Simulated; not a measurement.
# Ru3Zr3Si3, a composed functional: a self-consistent calculation at fixed positions

Program: an electronic-structure code (development build), plane waves with its own PAW datasets. The cell is strained, with displaced atoms. It was generated, and needn't be a real material.

## Input

Lengths are in Å, energies in eV and positions fractional. Keys for the starting density, mixing and convergence are left out.

```yaml
crystal:
  lattice:
    - [3.362821, 5.80394, 0.019446]
    - [-3.376405, 5.811783, 0.014653]
    - [0.002633, 0.010815, 3.810718]
  atoms:
    - { symbol: Ru, position: [0.268716, 0.795273, 0.990461] }
    - { symbol: Ru, position: [0.731282, 0.017245, 0.02281] }
    - { symbol: Ru, position: [0.002894, 0.272519, 0.951942] }
    - { symbol: Zr, position: [0.640635, 0.399053, 0.541138] }
    - { symbol: Zr, position: [0.430055, 0.969314, 0.460409] }
    - { symbol: Zr, position: [0.001214, 0.570482, 0.472697] }
    - { symbol: Si, position: [0.976264, 0.005566, 0.478362] }
    - { symbol: Si, position: [0.326386, 0.383161, 0.05501] }
    - { symbol: Si, position: [0.710172, 0.641306, 0.995028] }
kpoints:
  mp_grid: { grid: [3, 3, 5], shift: [0.5, 0.5, 0.0] }
magnetization:
  spin_polarized: false
scf:
  occupations: { method: fermi_dirac }
  lower_state_search: "off"
hamiltonian:
  pseudopotentials: { kind: paw }
  xc: { exchange: r2scan, correlation: pbe }
basis:
  ecutwfc: 500
```

## Result

- Free energy: -32176.8666 eV per cell, -3575.2074 eV per atom (its zero depends on the PAW datasets)
- Energy extrapolated to zero smearing: -32176.7863 eV per cell
- Valence electrons: 96
- k-points at the start of the run: 23
- Spin: not polarised

Electrons near each atom are the smooth valence density's integral over a sphere (radii in Å: Ru 1.40, Zr 1.40, Si 1.40). The spheres may overlap, only waves up to 11 Å⁻¹ are summed, and the values aren't ionic charges.

| Atom | Electrons |
|---|---|
| Ru 1 | 15.24 |
| Ru 2 | 15.28 |
| Ru 3 | 15.46 |
| Zr 4 | 10.18 |
| Zr 5 | 10.04 |
| Zr 6 | 10.23 |
| Si 7 | 3.83 |
| Si 8 | 3.64 |
| Si 9 | 4.12 |

Long-wave Fourier components of the smooth valence density, as its integral over the cell times exp(-iG·r), in electrons:

| h k l | d, Å | Re | Im |
|---|---|---|---|
| 0 1 0 | 5.835 | 7.55 | -1.42 |
| 1 0 0 | 5.823 | 6.20 | 3.77 |
| 1 1 0 | 5.808 | 3.68 | -8.37 |
| 0 0 1 | 3.811 | 14.0 | 0.40 |
| 1 -1 0 | 3.370 | -22.5 | 8.34 |
| 1 2 0 | 3.361 | -4.58 | 8.80 |
| 2 1 0 | 3.354 | -19.2 | -6.78 |
| 1 0 1 | 3.195 | 8.10 | 0.11 |
| 1 1 1 | 3.195 | 15.2 | 2.76 |
| 0 1 1 | 3.193 | 16.8 | -4.43 |
| 0 1 -1 | 3.188 | 9.40 | 2.54 |
| 1 0 -1 | 3.183 | 8.59 | -4.86 |
| 1 1 -1 | 3.178 | 4.73 | -4.95 |
| 0 2 0 | 2.917 | 3.69 | 8.91 |

This state isn't known to be the ground state.
